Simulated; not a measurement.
# Lu10Sn6, a composed functional: a self-consistent calculation at fixed positions

Program: an electronic-structure code (development build), plane waves with its own PAW datasets. The cell is a known structure type with other elements put in, at an estimated volume. It was generated, and needn't be a real material.

## Input

Lengths are in Å, energies in eV and positions fractional. Keys for the starting density, mixing and convergence are left out.

```yaml
crystal:
  lattice:
    - [8.759274, 0.0, 0.0]
    - [-4.379637, 7.585755, 0.0]
    - [0.0, 0.0, 6.078567]
  atoms:
    - { symbol: Lu, position: [0.3333, 0.6667, 0.0] }
    - { symbol: Lu, position: [0.6666, 0.3333, 0.5] }
    - { symbol: Lu, position: [0.6667, 0.3333, 0.0] }
    - { symbol: Lu, position: [0.3334, 0.6667, 0.5] }
    - { symbol: Sn, position: [0.6, 0.0, 0.25] }
    - { symbol: Sn, position: [0.6, 0.6, 0.75] }
    - { symbol: Sn, position: [0.0, 0.6, 0.25] }
    - { symbol: Sn, position: [0.4, 0.0, 0.75] }
    - { symbol: Sn, position: [0.4, 0.4, 0.25] }
    - { symbol: Sn, position: [0.0, 0.4, 0.75] }
    - { symbol: Lu, position: [0.23, 0.0, 0.25] }
    - { symbol: Lu, position: [0.23, 0.23, 0.75] }
    - { symbol: Lu, position: [0.0, 0.23, 0.25] }
    - { symbol: Lu, position: [0.77, 0.0, 0.75] }
    - { symbol: Lu, position: [0.77, 0.77, 0.25] }
    - { symbol: Lu, position: [0.0, 0.77, 0.75] }
kpoints:
  mp_grid: { grid: [3, 3, 3], shift: [0.0, 0.0, 0.5] }
magnetization:
  spin_polarized: false
scf:
  occupations: { method: fermi_dirac }
  lower_state_search: "off"
hamiltonian:
  pseudopotentials: { kind: paw }
  xc:
    exchange: { pbe: { weight: 1.0, kappa: 0.586, mu: 0.1461 } }
    correlation: pbesol
basis:
  ecutwfc: 420
```

## Result

- Free energy: -182214.4135 eV per cell, -11388.4008 eV per atom (its zero depends on the PAW datasets)
- Energy extrapolated to zero smearing: -182214.2750 eV per cell
- Valence electrons: 334
- k-points at the start of the run: 10
- Spin: not polarised

Electrons near each atom are the smooth valence density's integral over a sphere (radii in Å: Lu 1.40, Sn 1.40). The spheres may overlap, only waves up to 11 Å⁻¹ are summed, and the values aren't ionic charges.

| Atom | Electrons |
|---|---|
| Lu 1 | 22.99 |
| Lu 2 | 22.99 |
| Lu 3 | 22.99 |
| Lu 4 | 22.99 |
| Sn 5 | 12.48 |
| Sn 6 | 12.47 |
| Sn 7 | 12.47 |
| Sn 8 | 12.48 |
| Sn 9 | 12.47 |
| Sn 10 | 12.47 |
| Lu 11 | 22.81 |
| Lu 12 | 22.82 |
| Lu 13 | 22.82 |
| Lu 14 | 22.81 |
| Lu 15 | 22.82 |
| Lu 16 | 22.82 |

Long-wave Fourier components of the smooth valence density, as its integral over the cell times exp(-iG·r), in electrons:

| h k l | d, Å | Re | Im |
|---|---|---|---|
| 0 1 0 | 7.586 | -4.02 | 0.00 |
| 1 0 0 | 7.586 | -4.04 | 0.00 |
| 1 -1 0 | 7.586 | -4.04 | 0.00 |
| 1 0 1 | 4.744 | 0.02 | 0.00 |
| 1 0 -1 | 4.744 | 0.02 | 0.00 |
| 1 -1 1 | 4.744 | -0.02 | 0.00 |
| 1 -1 -1 | 4.744 | -0.02 | 0.00 |
| 1 1 0 | 4.380 | 24.8 | 0.00 |
| 1 -2 0 | 4.380 | 24.8 | 0.00 |
| 2 -1 0 | 4.380 | 24.8 | 0.00 |
| 0 2 0 | 3.793 | -43.3 | 0.00 |
| 2 0 0 | 3.793 | -43.2 | 0.00 |
| 2 -2 0 | 3.793 | -43.2 | 0.00 |
| 1 1 1 | 3.553 | -25.1 | 0.00 |

This state isn't known to be the ground state.
